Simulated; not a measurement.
# S4Te2Ga3Mg3La3, r2SCAN: a self-consistent calculation at fixed positions

Program: an electronic-structure code (development build), plane waves with its own PAW datasets. The cell is a stack of two films. It was generated, and needn't be a real material.

## Input

Lengths are in Å, energies in eV and positions fractional. Keys for the starting density, mixing and convergence are left out.

```yaml
crystal:
  lattice:
    - [4.390175, -0.000371, 7.8e-05]
    - [-0.00068, 8.05451, -0.000906]
    - [0.000207, -0.001316, 11.70181]
  atoms:
    - { symbol: S, position: [0.239205, 0.821606, 0.094811] }
    - { symbol: S, position: [0.733753, 0.81758, 0.253105] }
    - { symbol: S, position: [0.237172, 0.436584, 0.249332] }
    - { symbol: S, position: [0.728393, 0.183476, 0.088039] }
    - { symbol: Te, position: [0.235173, 0.079142, 0.255746] }
    - { symbol: Te, position: [0.717398, 0.551647, 0.08312] }
    - { symbol: Ga, position: [0.132563, 0.288639, 0.70101] }
    - { symbol: Ga, position: [0.12946, 0.79885, 0.51068] }
    - { symbol: Ga, position: [0.634913, 0.789706, 0.899768] }
    - { symbol: Mg, position: [0.141247, 0.045214, 0.893104] }
    - { symbol: Mg, position: [0.131542, 0.662924, 0.74838] }
    - { symbol: Mg, position: [0.138777, 0.165035, 0.452619] }
    - { symbol: La, position: [0.649582, 0.366424, 0.894061] }
    - { symbol: La, position: [0.639134, 0.502502, 0.558977] }
    - { symbol: La, position: [0.649308, 0.006646, 0.646583] }
kpoints:
  mp_grid: { grid: [4, 3, 2], shift: [0.0, 0.5, 0.5] }
magnetization:
  spin_polarized: false
scf:
  occupations: { method: fermi_dirac }
  lower_state_search: "off"
hamiltonian:
  pseudopotentials: { kind: paw }
  xc: r2scan
basis:
  ecutwfc: 500
```

## Result

- Free energy: -53556.0270 eV per cell, -3570.4018 eV per atom (its zero depends on the PAW datasets)
- Energy extrapolated to zero smearing: -53555.8569 eV per cell
- Valence electrons: 158
- k-points at the start of the run: 12
- Spin: not polarised

Electrons near each atom are the smooth valence density's integral over a sphere (radii in Å: S 1.32, Te 1.40, Ga 1.40, Mg 1.40, La 1.40). The spheres may overlap, only waves up to 11 Å⁻¹ are summed, and the values aren't ionic charges.

| Atom | Electrons |
|---|---|
| S 1 | 5.05 |
| S 2 | 4.95 |
| S 3 | 5.00 |
| S 4 | 5.17 |
| Te 5 | 13.93 |
| Te 6 | 14.01 |
| Ga 7 | 12.03 |
| Ga 8 | 11.82 |
| Ga 9 | 11.78 |
| Mg 10 | 8.74 |
| Mg 11 | 8.84 |
| Mg 12 | 9.01 |
| La 13 | 8.36 |
| La 14 | 8.12 |
| La 15 | 8.18 |

Long-wave Fourier components of the smooth valence density, as its integral over the cell times exp(-iG·r), in electrons:

| h k l | d, Å | Re | Im |
|---|---|---|---|
| 0 0 1 | 11.702 | 6.64 | 10.5 |
| 0 1 0 | 8.055 | 7.16 | 2.19 |
| 0 1 -1 | 6.635 | -5.70 | 12.3 |
| 0 1 1 | 6.634 | -10.5 | -0.90 |
| 0 0 2 | 5.851 | -0.97 | -8.84 |
| 0 1 -2 | 4.734 | -5.12 | -2.14 |
| 0 1 2 | 4.733 | -5.17 | 28.5 |
| 1 0 0 | 4.390 | 10.0 | -11.1 |
| 1 0 1 | 4.111 | -18.8 | 28.6 |
| 1 0 -1 | 4.110 | -12.0 | 20.5 |
| 0 2 0 | 4.027 | -5.94 | -8.07 |
| 0 0 3 | 3.901 | -11.9 | 11.1 |
| 1 -1 0 | 3.855 | 21.4 | -16.5 |
| 1 1 0 | 3.854 | -4.61 | -28.8 |

This state isn't known to be the ground state.
